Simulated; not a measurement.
# YSi2, PBE: a self-consistent calculation at fixed positions

Program: an electronic-structure code (development build), plane waves with its own PAW datasets. The cell matches entry 4344493 of the Crystallography Open Database, at 1.001 times its volume per atom.

## Input

Lengths are in Å, energies in eV and positions fractional. Keys for the starting density, mixing and convergence are left out.

```yaml
crystal:
  lattice:
    - [3.831342, 0.0, 0.0]
    - [-1.915671, 3.318042, 0.0]
    - [0.0, 0.0, 4.141451]
  atoms:
    - { symbol: "Y", position: [0.0, 0.0, 0.0] }
    - { symbol: Si, position: [0.3333, 0.6667, 0.5] }
    - { symbol: Si, position: [0.6666, 0.3333, 0.5] }
kpoints:
  mp_grid: { grid: [5, 5, 4], shift: [0.0, 0.0, 0.5] }
magnetization:
  spin_polarized: false
scf:
  occupations: { method: fermi_dirac }
  lower_state_search: "off"
hamiltonian:
  pseudopotentials: { kind: paw }
  xc: pbe
basis:
  ecutwfc: 420
```

## Result

- Free energy: -5121.6300 eV per cell, -1707.2100 eV per atom (its zero depends on the PAW datasets)
- Energy extrapolated to zero smearing: -5121.6096 eV per cell
- Valence electrons: 19
- k-points at the start of the run: 18
- Spin: not polarised

Electrons near each atom are the smooth valence density's integral over a sphere (radii in Å: Y 1.40, Si 1.40). The spheres may overlap, only waves up to 11 Å⁻¹ are summed, and the values aren't ionic charges.

| Atom | Electrons |
|---|---|
| Y 1 | 9.01 |
| Si 2 | 3.96 |
| Si 3 | 3.96 |

Long-wave Fourier components of the smooth valence density, as its integral over the cell times exp(-iG·r), in electrons:

| h k l | d, Å | Re | Im |
|---|---|---|---|
| 0 0 1 | 4.141 | 2.98 | 0.00 |
| 0 1 0 | 3.318 | 4.43 | 0.00 |
| 1 0 0 | 3.318 | 4.43 | 0.00 |
| 1 -1 0 | 3.318 | 4.43 | 0.00 |
| 0 1 1 | 2.590 | 4.98 | 0.00 |
| 0 1 -1 | 2.590 | 4.98 | 0.00 |
| 1 0 1 | 2.590 | 4.98 | 0.00 |
| 1 0 -1 | 2.590 | 4.98 | 0.00 |
| 1 -1 1 | 2.590 | 4.98 | 0.00 |
| 1 -1 -1 | 2.590 | 4.98 | 0.00 |
| 0 0 2 | 2.071 | 3.19 | 0.00 |
| 1 1 0 | 1.916 | 2.49 | 0.00 |
| 1 -2 0 | 1.916 | 2.49 | 0.00 |
| 2 -1 0 | 1.916 | 2.49 | 0.00 |

This state isn't known to be the ground state.
